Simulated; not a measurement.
# Sr2Co2O6, PBE +U: a self-consistent calculation at fixed positions

Program: an electronic-structure code (development build), plane waves with its own PAW datasets. The cell matches entry 1551939 of the Crystallography Open Database, at 0.965 times its volume per atom.

## Input

Lengths are in Å, energies in eV and positions fractional. Keys for the starting density, mixing and convergence are left out.

```yaml
crystal:
  lattice:
    - [3.78329203, 3.78329203, 0.0]
    - [0.0, 3.78329203, 3.78329203]
    - [3.78329203, 0.0, 3.78329203]
  atoms:
    - { symbol: Sr, position: [0.0, 0.0, 0.0] }
    - { symbol: Sr, position: [0.5, 0.5, 0.5] }
    - { symbol: Co, position: [0.25, 0.25, 0.25], spin: 3.0 }
    - { symbol: Co, position: [0.75, 0.75, 0.75], spin: 3.0 }
    - { symbol: O, position: [0.0, 0.5, 0.5] }
    - { symbol: O, position: [0.5, 0.0, 0.0] }
    - { symbol: O, position: [0.0, 0.5, 0.0] }
    - { symbol: O, position: [0.5, 0.0, 0.5] }
    - { symbol: O, position: [0.0, 0.0, 0.5] }
    - { symbol: O, position: [0.5, 0.5, 0.0] }
kpoints:
  mp_grid: { grid: [4, 4, 4], shift: [0.0, 0.0, 0.0] }
magnetization:
  spin_polarized: true
scf:
  occupations: { method: fermi_dirac }
hamiltonian:
  pseudopotentials: { kind: paw }
  xc: pbe
  hubbard:
    projectors: all-electron-ortho-atomic
    sites: [{ species: Co, l: d, u_eff: 2.66 }]
total_charge: 1
basis:
  ecutwfc: 420
```

## Result

- Free energy: -20754.3940 eV per cell, -2075.4394 eV per atom (its zero depends on the PAW datasets)
- Energy extrapolated to zero smearing: -20754.3181 eV per cell
- Valence electrons: 89
- k-points at the start of the run: 36 (the crystal's symmetry wasn't imposed)
- Spin: collinear
- Total spin moment of the cell: about 6.4 μB

Electrons near each atom are the smooth valence density's integral over a sphere (radii in Å: Sr 1.40, Co 1.39, O 0.95). The spheres may overlap, only waves up to 11 Å⁻¹ are summed, and the values aren't ionic charges. The spin moments are the program's own, from other spheres that don't overlap.

| Atom | Electrons | Spin moment, μB |
|---|---|---|
| Sr 1 | 8.07 | 0.01 |
| Sr 2 | 8.07 | 0.01 |
| Co 3 | 17.77 | 2.17 |
| Co 4 | 17.77 | 2.17 |
| O 5 | 5.60 | 0.24 |
| O 6 | 5.60 | 0.24 |
| O 7 | 5.60 | 0.25 |
| O 8 | 5.60 | 0.25 |
| O 9 | 5.60 | 0.25 |
| O 10 | 5.60 | 0.25 |

Long-wave Fourier components of the smooth valence density, as its integral over the cell times exp(-iG·r), in electrons:

| h k l | d, Å | Re | Im |
|---|---|---|---|
| 1 0 1 | 3.783 | -25.3 | 0.00 |
| 0 1 1 | 3.783 | -25.3 | 0.00 |
| 1 1 0 | 3.783 | -25.3 | 0.00 |
| 2 1 1 | 2.675 | 22.9 | 0.00 |
| 0 1 -1 | 2.675 | 22.9 | 0.00 |
| 1 0 -1 | 2.675 | 22.9 | 0.00 |
| 1 1 2 | 2.675 | 22.9 | 0.00 |
| 1 2 1 | 2.675 | 22.9 | 0.00 |
| 1 -1 0 | 2.675 | 22.9 | 0.00 |
| 1 2 0 | 2.281 | 0.00 | -0.04 |
| 1 2 2 | 2.281 | 0.00 | 0.03 |
| 1 -1 1 | 2.281 | 0.00 | -0.04 |
| 1 -1 -1 | 2.281 | 0.00 | 0.03 |
| 2 0 1 | 2.281 | 0.00 | 0.05 |

This state isn't known to be the ground state.
